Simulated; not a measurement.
# Ni4Dy2, a composed functional +U: a self-consistent calculation at fixed positions

Program: an electronic-structure code (development build), plane waves with its own PAW datasets. The cell is a known structure type with other elements put in, at an estimated volume. It was generated, and needn't be a real material.

## Input

Lengths are in Å, energies in eV and positions fractional. Keys for the starting density, mixing and convergence are left out.

```yaml
crystal:
  lattice:
    - [0.0, 3.582939, 3.582939]
    - [3.582939, 0.0, 3.582939]
    - [3.582939, 3.582939, 0.0]
  atoms:
    - { symbol: Ni, position: [0.625, 0.625, 0.625] }
    - { symbol: Ni, position: [0.125, 0.625, 0.625] }
    - { symbol: Ni, position: [0.625, 0.625, 0.125] }
    - { symbol: Ni, position: [0.625, 0.125, 0.625] }
    - { symbol: Dy, position: [0.0, 0.0, 0.0] }
    - { symbol: Dy, position: [0.25, 0.25, 0.25] }
kpoints:
  mp_grid: { grid: [4, 4, 4], shift: [0.0, 0.0, 0.0] }
magnetization:
  spin_polarized: false
scf:
  occupations: { method: fermi_dirac, width: 0.0987 }
hamiltonian:
  pseudopotentials: { kind: paw }
  xc: { exchange: slater, correlation: pbe }
  hubbard:
    projectors: all-electron-ortho-atomic
    sites:
      - { species: Dy, l: f, u: 7.59, j: 0.95 }
      - { species: Ni, l: d, u: 3.66, j: 0.44 }
basis:
  ecutwfc: 420
```

## Result

- Free energy: -43583.0154 eV per cell, -7263.8359 eV per atom (its zero depends on the PAW datasets)
- Energy extrapolated to zero smearing: -43582.8799 eV per cell
- Valence electrons: 112
- k-points at the start of the run: 36 (the crystal's symmetry wasn't imposed)
- Spin: not polarised

Electrons near each atom are the smooth valence density's integral over a sphere (radii in Å: Ni 1.38, Dy 1.40). The spheres may overlap, only waves up to 11 Å⁻¹ are summed, and the values aren't ionic charges.

| Atom | Electrons |
|---|---|
| Ni 1 | 17.78 |
| Ni 2 | 17.78 |
| Ni 3 | 17.78 |
| Ni 4 | 17.78 |
| Dy 5 | 18.03 |
| Dy 6 | 18.03 |

Eigenvalues of the Hubbard occupation matrices (for one spin):

- Ni 1 3d: 0.87 0.87 0.90 0.92 0.92
- Ni 2 3d: 0.87 0.87 0.90 0.92 0.92
- Ni 3 3d: 0.87 0.87 0.90 0.92 0.92
- Ni 4 3d: 0.87 0.87 0.90 0.92 0.92
- Dy 5 4f: 0.01 0.01 0.81 0.99 0.99 1.00 1.00
- Dy 6 4f: 0.01 0.01 0.81 0.99 0.99 1.00 1.00

Long-wave Fourier components of the smooth valence density, as its integral over the cell times exp(-iG·r), in electrons:

| h k l | d, Å | Re | Im |
|---|---|---|---|
| 0 0 1 | 4.137 | -6.57 | 6.57 |
| 0 1 0 | 4.137 | -6.57 | 6.57 |
| 1 0 0 | 4.137 | -6.57 | 6.57 |
| 1 1 1 | 4.137 | -6.57 | -6.57 |
| 1 2 1 | 2.534 | 22.1 | 0.00 |
| 2 1 1 | 2.534 | 22.1 | 0.00 |
| 0 1 -1 | 2.534 | 22.1 | 0.00 |
| 1 0 -1 | 2.534 | 22.1 | 0.00 |
| 1 1 2 | 2.534 | 22.1 | 0.00 |
| 1 -1 0 | 2.534 | 22.1 | 0.00 |
| 0 1 2 | 2.161 | 25.2 | 25.2 |
| 0 2 1 | 2.161 | 25.2 | 25.2 |
| 1 0 2 | 2.161 | 25.2 | 25.2 |
| 1 1 -1 | 2.161 | 25.2 | -25.2 |

This state isn't known to be the ground state.
